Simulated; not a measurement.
# Pa2, PBE +U: a self-consistent calculation at fixed positions

Program: an electronic-structure code (development build), plane waves with its own PAW datasets. The cell is strained, with displaced atoms. It was generated, and needn't be a real material.

## Input

Lengths are in Å, energies in eV and positions fractional. Keys for the starting density, mixing and convergence are left out.

```yaml
crystal:
  lattice:
    - [0.05946, 3.942859, 3.295852]
    - [1.95462, -1.927091, 1.630218]
    - [1.918127, 1.938575, -1.572063]
  atoms:
    - { symbol: Pa, position: [0.955969, 0.021837, 0.110954] }
    - { symbol: Pa, position: [0.456018, 0.487898, 0.454776] }
kpoints:
  mp_grid: { grid: [4, 6, 6], shift: [0.0, 0.0, 0.0] }
magnetization:
  spin_polarized: false
scf:
  occupations: { method: tetrahedron }
  lower_state_search: "off"
hamiltonian:
  pseudopotentials: { kind: paw }
  xc: pbe
  hubbard:
    projectors: all-electron-ortho-atomic
    sites: [{ species: Pa, l: f, u_eff: 5.17 }]
basis:
  ecutwfc: 420
```

## Result

- Free energy: -27289.3393 eV per cell, -13644.6697 eV per atom (its zero depends on the PAW datasets)
- Valence electrons: 26
- k-points at the start of the run: 76
- Spin: not polarised

Electrons near each atom are the smooth valence density's integral over a sphere (radii in Å: Pa 1.40). The spheres may overlap, only waves up to 11 Å⁻¹ are summed, and the values aren't ionic charges.

| Atom | Electrons |
|---|---|
| Pa 1 | 9.96 |
| Pa 2 | 9.96 |

Eigenvalues of the Hubbard occupation matrices (for one spin):

- Pa 1 5f: 0.03 0.05 0.05 0.06 0.06 0.10 0.16
- Pa 2 5f: 0.03 0.05 0.05 0.06 0.06 0.10 0.16

Long-wave Fourier components of the smooth valence density, as its integral over the cell times exp(-iG·r), in electrons:

| h k l | d, Å | Re | Im |
|---|---|---|---|
| 0 1 0 | 3.075 | -0.03 | -1.03 |
| 0 0 1 | 3.018 | -0.90 | -4.28 |
| 1 0 1 | 2.756 | 6.67 | 0.47 |
| 1 -1 0 | 2.741 | 7.12 | 2.26 |
| 2 0 0 | 2.526 | 5.18 | 3.20 |
| 1 1 0 | 2.525 | 5.85 | 1.47 |
| 0 1 -1 | 2.468 | 5.21 | 0.93 |
| 1 0 -1 | 2.452 | 4.39 | 2.30 |
| 1 -1 1 | 2.396 | 0.20 | -1.97 |
| 2 0 1 | 2.077 | 0.52 | -1.45 |
| 1 1 -1 | 2.074 | -0.53 | 1.09 |
| 2 -1 0 | 2.047 | -0.18 | 0.27 |
| 2 -1 1 | 1.952 | 2.19 | 0.87 |
| 0 1 1 | 1.936 | 1.97 | -0.47 |

This state isn't known to be the ground state.
